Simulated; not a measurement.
# Tl3La, a composed functional: a self-consistent calculation at fixed positions

Program: an electronic-structure code (development build), plane waves with its own PAW datasets. The cell is strained, with displaced atoms. It was generated, and needn't be a real material.

## Input

Lengths are in Å, energies in eV and positions fractional. Keys for the starting density, mixing and convergence are left out.

```yaml
crystal:
  lattice:
    - [4.88116, -0.026597, 0.061388]
    - [-0.026597, 4.886366, 0.004573]
    - [0.061388, 0.004573, 4.845357]
  atoms:
    - { symbol: Tl, position: [0.963512, 0.507257, 0.46791] }
    - { symbol: Tl, position: [0.472094, 0.975144, 0.511908] }
    - { symbol: Tl, position: [0.535886, 0.469854, 0.946117] }
    - { symbol: La, position: [0.943551, 0.962192, 0.033753] }
kpoints:
  mp_grid: { grid: [4, 4, 4], shift: [0.0, 0.0, 0.0] }
magnetization:
  spin_polarized: false
scf:
  occupations: { method: tetrahedron }
  lower_state_search: "off"
hamiltonian:
  pseudopotentials: { kind: paw }
  xc: { exchange: r2scan, correlation: pbesol }
basis:
  ecutwfc: 500
```

## Result

- Free energy: -40695.0397 eV per cell, -10173.7599 eV per atom (its zero depends on the PAW datasets)
- Valence electrons: 50
- k-points at the start of the run: 36
- Spin: not polarised

Electrons near each atom are the smooth valence density's integral over a sphere (radii in Å: Tl 1.40, La 1.40). The spheres may overlap, only waves up to 11 Å⁻¹ are summed, and the values aren't ionic charges.

| Atom | Electrons |
|---|---|
| Tl 1 | 11.36 |
| Tl 2 | 11.34 |
| Tl 3 | 11.35 |
| La 4 | 8.22 |

Long-wave Fourier components of the smooth valence density, as its integral over the cell times exp(-iG·r), in electrons:

| h k l | d, Å | Re | Im |
|---|---|---|---|
| 0 1 0 | 4.886 | -2.99 | 1.82 |
| 1 0 0 | 4.880 | -3.20 | 5.24 |
| 0 0 1 | 4.844 | -3.39 | 0.54 |
| 1 0 1 | 3.482 | -2.43 | -2.72 |
| 1 -1 0 | 3.472 | -3.53 | -4.95 |
| 0 1 1 | 3.444 | -2.10 | -3.28 |
| 0 1 -1 | 3.437 | -3.57 | -0.47 |
| 1 1 0 | 3.434 | -3.42 | -1.58 |
| 1 0 -1 | 3.395 | -2.92 | 8.49 |
| 1 -1 1 | 2.844 | 22.3 | 1.79 |
| 1 1 1 | 2.827 | 21.7 | 7.29 |
| 1 -1 -1 | 2.800 | 20.7 | -2.20 |
| 1 1 -1 | 2.776 | 20.3 | 2.48 |
| 0 2 0 | 2.443 | 17.6 | 4.31 |

This state isn't known to be the ground state.
